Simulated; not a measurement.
# Mn2Ba2Ge2, PBE with spin-orbit coupling: a self-consistent calculation at fixed positions

Program: an electronic-structure code (development build), plane waves with its own PAW datasets. The cell matches entry 9008362 of the Crystallography Open Database, at 1.022 times its volume per atom.

## Input

Lengths are in Å, energies in eV and positions fractional. Keys for the starting density, mixing and convergence are left out.

```yaml
crystal:
  lattice:
    - [4.53326867, 0.0, 0.0]
    - [0.0, 4.53326867, 0.0]
    - [0.0, 0.0, 7.97855285]
  atoms:
    - { symbol: Mn, position: [0.0, 0.0, 0.0], spin: 4.5, spin_axis: [0.0, 0.0, 1.0] }
    - { symbol: Mn, position: [0.5, 0.5, 0.0], spin: -4.5, spin_axis: [0.0, 0.0, 1.0] }
    - { symbol: Ba, position: [0.5, 0.0, 0.668] }
    - { symbol: Ba, position: [0.0, 0.5, 0.332] }
    - { symbol: Ge, position: [0.5, 0.0, 0.1905] }
    - { symbol: Ge, position: [0.0, 0.5, 0.8095] }
kpoints:
  mp_grid: { grid: [4, 4, 3], shift: [0.5, 0.5, 0.0] }
magnetization:
  noncollinear: true
  spin_orbit: true
scf:
  occupations: { method: fermi_dirac }
hamiltonian:
  pseudopotentials: { kind: paw_fr }
  xc: pbe
basis:
  ecutwfc: 420
```

## Result

- Free energy: -28298.4764 eV per cell, -4716.4127 eV per atom (its zero depends on the PAW datasets)
- Energy extrapolated to zero smearing: -28298.4443 eV per cell
- Valence electrons: 78
- k-points at the start of the run: 9
- Spin: spinor wavefunctions
- Total spin moment of the cell: about (0.0, 0.0, 0.0) μB

Electrons near each atom are the smooth valence density's integral over a sphere (radii in Å: Mn 1.40, Ba 1.40, Ge 1.40). The spheres may overlap, only waves up to 11 Å⁻¹ are summed, and the values aren't ionic charges. The spin moments are the program's own, under a smooth weight round each atom that overlaps its neighbours', so an atom can show some of a neighbour's spin and they needn't add up to the total.

| Atom | Electrons | Spin moment (x, y, z), μB |
|---|---|---|
| Mn 1 | 14.01 | 0.00, 0.00, 3.56 |
| Mn 2 | 14.01 | 0.00, 0.00, -3.56 |
| Ba 3 | 7.38 | 0.00, 0.00, 0.00 |
| Ba 4 | 7.38 | 0.00, 0.00, 0.00 |
| Ge 5 | 12.92 | 0.00, 0.00, 0.00 |
| Ge 6 | 12.92 | 0.00, 0.00, 0.00 |

Long-wave Fourier components of the smooth valence density, as its integral over the cell times exp(-iG·r), in electrons:

| h k l | d, Å | Re | Im |
|---|---|---|---|
| 0 0 1 | 7.979 | 29.7 | 0.00 |
| 0 0 2 | 3.989 | 1.80 | 0.00 |
| 0 1 1 | 3.942 | 0.00 | -11.9 |
| 0 1 -1 | 3.942 | 0.00 | 11.9 |
| 1 0 1 | 3.942 | 0.00 | 11.9 |
| 1 0 -1 | 3.942 | 0.00 | -11.9 |
| 1 1 0 | 3.205 | -6.40 | 0.00 |
| 1 -1 0 | 3.205 | -6.40 | 0.00 |
| 0 1 2 | 2.995 | 0.00 | -18.9 |
| 0 1 -2 | 2.995 | 0.00 | 18.9 |
| 1 0 2 | 2.995 | 0.00 | 18.9 |
| 1 0 -2 | 2.995 | 0.00 | -18.9 |
| 1 1 1 | 2.974 | 17.0 | 0.00 |
| 1 1 -1 | 2.974 | 17.0 | 0.00 |

This state isn't known to be the ground state.
